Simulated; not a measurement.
# Mn4Si4, PBE +U with spin-orbit coupling: a self-consistent calculation at fixed positions

Program: an electronic-structure code (development build), plane waves with its own PAW datasets. The cell is strained, with displaced atoms. It was generated, and needn't be a real material.

## Input

Lengths are in Å, energies in eV and positions fractional. Keys for the starting density, mixing and convergence are left out.

```yaml
crystal:
  lattice:
    - [4.643612, -0.005774, -0.094095]
    - [-0.005774, 4.590544, -0.01514]
    - [-0.094095, -0.01514, 4.653381]
  atoms:
    - { symbol: Mn, position: [0.159001, 0.186546, 0.157405], spin: 4.5, spin_axis: [-0.02022, -0.00325, 0.99979] }
    - { symbol: Mn, position: [0.323202, 0.886563, 0.670967], spin: 4.5, spin_axis: [-0.02022, -0.00325, 0.99979] }
    - { symbol: Mn, position: [0.627988, 0.351482, 0.870329], spin: 4.5, spin_axis: [-0.02022, -0.00325, 0.99979] }
    - { symbol: Mn, position: [0.930714, 0.658063, 0.319085], spin: 4.5, spin_axis: [-0.02022, -0.00325, 0.99979] }
    - { symbol: Si, position: [0.795878, 0.829136, 0.871226] }
    - { symbol: Si, position: [0.569693, 0.238665, 0.347852] }
    - { symbol: Si, position: [0.330354, 0.657217, 0.118353] }
    - { symbol: Si, position: [0.11378, 0.33578, 0.650951] }
kpoints:
  mp_grid: { grid: [4, 4, 4], shift: [0.0, 0.0, 0.0] }
magnetization:
  noncollinear: true
  spin_orbit: true
scf:
  occupations: { method: gaussian, width: 0.2531 }
hamiltonian:
  pseudopotentials: { kind: paw_fr }
  xc: pbe
  hubbard:
    sites: [{ species: Mn, l: d, u_eff: 1.92 }]
    projectors: all-electron-ortho-atomic
basis:
  ecutwfc: 420
```

## Result

- Free energy: -18132.5816 eV per cell, -2266.5727 eV per atom (its zero depends on the PAW datasets)
- Energy extrapolated to zero smearing: -18132.5224 eV per cell
- Valence electrons: 76
- k-points at the start of the run: 64
- Spin: spinor wavefunctions
- Total spin moment of the cell: about (-4.9, 6.4, 2.1) μB

Electrons near each atom are the smooth valence density's integral over a sphere (radii in Å: Mn 1.40, Si 1.40). The spheres may overlap, only waves up to 11 Å⁻¹ are summed, and the values aren't ionic charges. The spin moments are the program's own, under a smooth weight round each atom that overlaps its neighbours', so an atom can show some of a neighbour's spin and they needn't add up to the total.

| Atom | Electrons | Spin moment (x, y, z), μB |
|---|---|---|
| Mn 1 | 15.25 | -0.83, 1.75, 0.83 |
| Mn 2 | 14.96 | -2.10, 1.27, -0.06 |
| Mn 3 | 15.13 | -1.46, 1.48, 0.29 |
| Mn 4 | 15.12 | -0.63, 1.99, 1.03 |
| Si 5 | 3.75 | 0.05, -0.06, -0.02 |
| Si 6 | 3.96 | 0.03, -0.04, -0.01 |
| Si 7 | 4.18 | 0.02, -0.01, 0.01 |
| Si 8 | 3.90 | 0.04, -0.05, -0.01 |

Eigenvalues of the Hubbard occupation matrices (spin and orbital together):

- Mn 1 3d: 0.24 0.28 0.31 0.47 0.54 0.79 0.82 0.86 0.87 0.90
- Mn 2 3d: 0.20 0.23 0.32 0.40 0.43 0.84 0.85 0.88 0.90 0.91
- Mn 3 3d: 0.26 0.33 0.35 0.44 0.47 0.81 0.82 0.85 0.87 0.88
- Mn 4 3d: 0.21 0.24 0.33 0.38 0.51 0.80 0.86 0.88 0.90 0.91

Long-wave Fourier components of the smooth valence density, as its integral over the cell times exp(-iG·r), in electrons:

| h k l | d, Å | Re | Im |
|---|---|---|---|
| 0 0 1 | 4.650 | 4.99 | -1.66 |
| 1 0 0 | 4.641 | 3.14 | -7.99 |
| 0 1 0 | 4.590 | -1.20 | -3.35 |
| 1 0 -1 | 3.353 | -2.74 | 24.9 |
| 0 1 -1 | 3.278 | -3.09 | -20.6 |
| 1 -1 0 | 3.268 | -2.42 | -22.5 |
| 1 1 0 | 3.259 | -2.38 | -10.5 |
| 0 1 1 | 3.256 | -3.64 | -11.0 |
| 1 0 1 | 3.220 | -5.21 | -18.0 |
| 1 1 -1 | 2.712 | 0.47 | -20.7 |
| 1 -1 -1 | 2.704 | 7.30 | 15.4 |
| 1 -1 1 | 2.644 | 11.3 | -13.8 |
| 1 1 1 | 2.628 | 11.9 | 18.3 |
| 0 0 2 | 2.325 | -14.5 | -0.05 |

This state isn't known to be the ground state.
